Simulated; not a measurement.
# I2SbSe4Mn2, a composed functional: a self-consistent calculation at fixed positions

Program: an electronic-structure code (development build), plane waves with its own PAW datasets. The cell is a crystal's, with a point defect. It was generated, and needn't be a real material.

## Input

Lengths are in Å, energies in eV and positions fractional. Keys for the starting density, mixing and convergence are left out.

```yaml
crystal:
  lattice:
    - [-0.127374, 4.057709, 0.122215]
    - [6.656038, -2.239029, -0.105228]
    - [0.288643, -0.312994, -9.954596]
  atoms:
    - { symbol: I, position: [0.349073, 0.721381, 0.920192] }
    - { symbol: I, position: [0.6255, 0.27005, 0.077031] }
    - { symbol: Sb, position: [0.718018, 0.417295, 0.678403] }
    - { symbol: Se, position: [0.070412, 0.149687, 0.738216] }
    - { symbol: Se, position: [0.929318, 0.858756, 0.252106] }
    - { symbol: Se, position: [0.363403, 0.716658, 0.551222] }
    - { symbol: Se, position: [0.633355, 0.279243, 0.449865] }
    - { symbol: Mn, position: [0.986867, 0.999324, 0.503039] }
    - { symbol: Mn, position: [0.014111, 0.005254, 0.999276] }
kpoints:
  mp_grid: { grid: [5, 3, 2], shift: [0.5, 0.0, 0.0] }
magnetization:
  spin_polarized: false
scf:
  occupations: { method: fermi_dirac }
  lower_state_search: "off"
hamiltonian:
  pseudopotentials: { kind: paw }
  xc: { exchange: r2scan, correlation: pbe }
basis:
  ecutwfc: 500
```

## Result

- Free energy: -51268.4709 eV per cell, -5696.4968 eV per atom (its zero depends on the PAW datasets)
- Energy extrapolated to zero smearing: -51268.2472 eV per cell
- Valence electrons: 143
- k-points at the start of the run: 16
- Spin: not polarised

Electrons near each atom are the smooth valence density's integral over a sphere (radii in Å: I 1.40, Sb 1.40, Se 1.40, Mn 1.40). The spheres may overlap, only waves up to 11 Å⁻¹ are summed, and the values aren't ionic charges.

| Atom | Electrons |
|---|---|
| I 1 | 15.05 |
| I 2 | 15.07 |
| Sb 3 | 12.93 |
| Se 4 | 15.02 |
| Se 5 | 14.73 |
| Se 6 | 14.83 |
| Se 7 | 14.99 |
| Mn 8 | 13.92 |
| Mn 9 | 13.98 |

Long-wave Fourier components of the smooth valence density, as its integral over the cell times exp(-iG·r), in electrons:

| h k l | d, Å | Re | Im |
|---|---|---|---|
| 0 0 1 | 9.939 | -8.30 | 13.2 |
| 0 1 0 | 6.579 | 23.5 | -7.44 |
| 0 1 1 | 5.571 | 11.1 | -7.70 |
| 0 1 -1 | 5.405 | -0.43 | 13.1 |
| 0 0 2 | 4.970 | 28.2 | -11.1 |
| 0 1 2 | 4.029 | -3.38 | 8.15 |
| 1 -1 0 | 3.936 | 11.3 | -9.93 |
| 0 1 -2 | 3.904 | 19.3 | -2.92 |
| 1 0 0 | 3.802 | 11.6 | 8.65 |
| 1 -1 -1 | 3.748 | 17.8 | 5.05 |
| 1 0 -1 | 3.609 | -13.6 | -5.77 |
| 1 -1 1 | 3.576 | -15.6 | -2.09 |
| 1 0 1 | 3.497 | 17.1 | -7.62 |
| 0 0 3 | 3.313 | 0.98 | -0.87 |

This state isn't known to be the ground state.
